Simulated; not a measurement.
# O4Cu2Ag2, r2SCAN +U: a self-consistent calculation at fixed positions

Program: an electronic-structure code (development build), plane waves with its own PAW datasets. The cell matches entry 1509290 of the Crystallography Open Database, at 1.002 times its volume per atom.

## Input

Lengths are in Å, energies in eV and positions fractional. Keys for the starting density, mixing and convergence are left out.

```yaml
crystal:
  lattice:
    - [5.86936697, 0.0, 0.0]
    - [0.0, 2.80795431, 0.0]
    - [-1.88977066, 0.0, 5.77970095]
  atoms:
    - { symbol: O, position: [0.2969, 0.504, 0.3561], spin: 0.0 }
    - { symbol: O, position: [0.7031, 0.004, 0.1439], spin: 0.0 }
    - { symbol: O, position: [0.7031, 0.496, 0.6439], spin: 0.0 }
    - { symbol: O, position: [0.2969, 0.996, 0.8561], spin: 0.0 }
    - { symbol: Cu, position: [0.5, 0.0, 0.5], spin: 1.0 }
    - { symbol: Cu, position: [0.5, 0.5, 0.0], spin: 1.0 }
    - { symbol: Ag, position: [0.0, 0.0, 0.0], spin: 0.0 }
    - { symbol: Ag, position: [0.0, 0.5, 0.5], spin: 0.0 }
kpoints:
  mp_grid: { grid: [3, 6, 3], shift: [0.5, 0.0, 0.5] }
magnetization:
  spin_polarized: true
scf:
  occupations: { method: fermi_dirac }
hamiltonian:
  pseudopotentials: { kind: paw }
  xc: r2scan
  hubbard:
    projectors: all-electron-ortho-atomic
    sites: [{ species: Cu, l: d, u_eff: 3.17 }]
basis:
  ecutwfc: 500
```

## Result

- Free energy: -30736.4681 eV per cell, -3842.0585 eV per atom (its zero depends on the PAW datasets)
- Energy extrapolated to zero smearing: -30736.4419 eV per cell
- Valence electrons: 100
- k-points at the start of the run: 20
- Spin: collinear, with every site's spin moment under 0.01 μB

Electrons near each atom are the smooth valence density's integral over a sphere (radii in Å: O 0.95, Cu 1.40, Ag 1.40). The spheres may overlap, only waves up to 11 Å⁻¹ are summed, and the values aren't ionic charges.

| Atom | Electrons |
|---|---|
| O 1 | 5.62 |
| O 2 | 5.62 |
| O 3 | 5.62 |
| O 4 | 5.62 |
| Cu 5 | 19.50 |
| Cu 6 | 19.50 |
| Ag 7 | 17.99 |
| Ag 8 | 17.99 |

Long-wave Fourier components of the smooth valence density, as its integral over the cell times exp(-iG·r), in electrons:

| h k l | d, Å | Re | Im |
|---|---|---|---|
| 1 0 0 | 5.579 | -7.74 | 0.00 |
| 1 0 -2 | 2.971 | -18.6 | 0.00 |
| 0 0 2 | 2.890 | 48.8 | 0.00 |
| 2 0 0 | 2.789 | 37.8 | 0.00 |
| 0 1 1 | 2.526 | 4.99 | 0.00 |
| 0 1 -1 | 2.526 | 4.99 | 0.00 |
| 1 1 0 | 2.508 | 0.37 | 0.00 |
| 1 -1 0 | 2.508 | -0.37 | 0.00 |
| 1 1 -1 | 2.428 | 33.1 | 0.00 |
| 1 -1 -1 | 2.428 | 33.1 | 0.00 |
| 2 0 -2 | 2.417 | 57.9 | 0.00 |
| 1 0 2 | 2.292 | 8.94 | 0.00 |
| 1 1 1 | 2.192 | 51.0 | 0.00 |
| 1 -1 1 | 2.192 | 51.0 | 0.00 |

This state isn't known to be the ground state.
